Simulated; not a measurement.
# Bi4Eu2O8Cl2, PBE +U: a self-consistent calculation at fixed positions

Program: an electronic-structure code (development build), plane waves with its own PAW datasets. The cell is a crystal's, with a point defect. It was generated, and needn't be a real material.

## Input

Lengths are in Å, energies in eV and positions fractional. Keys for the starting density, mixing and convergence are left out.

```yaml
crystal:
  lattice:
    - [7.654342, -0.010658, -0.020546]
    - [-0.005329, 3.833465, -0.004602]
    - [-0.023647, -0.010593, 8.832351]
  atoms:
    - { symbol: Bi, position: [0.251805, 0.455917, 0.731983] }
    - { symbol: Eu, position: [0.748171, 0.495599, 0.701538], spin: 7.0 }
    - { symbol: Bi, position: [0.236867, 0.594148, 0.280607] }
    - { symbol: Bi, position: [0.748587, 0.529559, 0.313568] }
    - { symbol: O, position: [0.278225, 0.028588, 0.836786] }
    - { symbol: O, position: [0.743271, 0.973091, 0.824851] }
    - { symbol: O, position: [0.982101, 0.456011, 0.86335] }
    - { symbol: O, position: [0.470376, 0.525784, 0.828701] }
    - { symbol: O, position: [0.25458, 0.999503, 0.153124] }
    - { symbol: O, position: [0.793156, 0.995296, 0.182959] }
    - { symbol: O, position: [0.013567, 0.475818, 0.184425] }
    - { symbol: O, position: [0.545259, 0.509195, 0.141576] }
    - { symbol: Cl, position: [0.019532, 0.002961, 0.486484] }
    - { symbol: Cl, position: [0.52141, 0.969266, 0.468711] }
    - { symbol: Eu, position: [0.016091, 0.982557, 0.018734], spin: 7.0 }
    - { symbol: Bi, position: [0.504811, 0.007362, 0.027363] }
kpoints:
  mp_grid: { grid: [3, 5, 2], shift: [0.0, 0.0, 0.0] }
magnetization:
  spin_polarized: true
scf:
  occupations: { method: fermi_dirac }
hamiltonian:
  pseudopotentials: { kind: paw }
  xc: pbe
  hubbard:
    sites: [{ species: Eu, l: f, u_eff: 5.16 }]
    projectors: all-electron-ortho-atomic
basis:
  ecutwfc: 420
```

## Result

- Free energy: -73818.9248 eV per cell, -4613.6828 eV per atom (its zero depends on the PAW datasets)
- Energy extrapolated to zero smearing: -73818.8857 eV per cell
- Valence electrons: 156
- k-points at the start of the run: 16
- Spin: collinear
- Total spin moment of the cell: about 12.1 μB

Electrons near each atom are the smooth valence density's integral over a sphere (radii in Å: Bi 1.40, Eu 1.40, O 0.95, Cl 1.28). The spheres may overlap, only waves up to 11 Å⁻¹ are summed, and the values aren't ionic charges. The spin moments are the program's own, from other spheres that don't overlap.

| Atom | Electrons | Spin moment, μB |
|---|---|---|
| Bi 1 | 13.37 | 0.00 |
| Eu 2 | 14.83 | 5.92 |
| Bi 3 | 13.17 | 0.00 |
| Bi 4 | 12.79 | 0.00 |
| O 5 | 5.80 | -0.02 |
| O 6 | 5.67 | -0.11 |
| O 7 | 5.67 | -0.07 |
| O 8 | 5.78 | -0.03 |
| O 9 | 5.87 | -0.01 |
| O 10 | 5.70 | -0.02 |
| O 11 | 5.79 | -0.02 |
| O 12 | 5.73 | -0.01 |
| Cl 13 | 6.22 | 0.00 |
| Cl 14 | 6.25 | 0.00 |
| Eu 15 | 14.84 | 5.84 |
| Bi 16 | 12.77 | 0.00 |

Long-wave Fourier components of the smooth valence density, as the integral over the cell of the density times exp(-iG·r), in electrons:

| h k l | d, Å | Re | Im |
|---|---|---|---|
| 0 0 1 | 8.832 | 26.1 | -3.56 |
| 1 0 0 | 7.654 | 2.96 | 1.57 |
| 1 0 -1 | 5.800 | 2.21 | -2.76 |
| 1 0 1 | 5.769 | 0.82 | -10.8 |
| 0 0 2 | 4.416 | -25.6 | -0.65 |
| 1 0 -2 | 3.834 | -0.04 | -0.37 |
| 0 1 0 | 3.833 | -7.84 | 4.91 |
| 2 0 0 | 3.827 | -10.7 | -3.46 |
| 1 0 2 | 3.816 | 2.27 | -0.53 |
| 0 1 -1 | 3.520 | 10.4 | 5.25 |
| 2 0 -1 | 3.518 | 27.8 | 8.00 |
| 0 1 1 | 3.513 | 29.2 | -8.95 |
| 2 0 1 | 3.505 | 16.0 | -5.39 |
| 1 -1 0 | 3.431 | 1.95 | -2.92 |

This state isn't known to be the ground state.
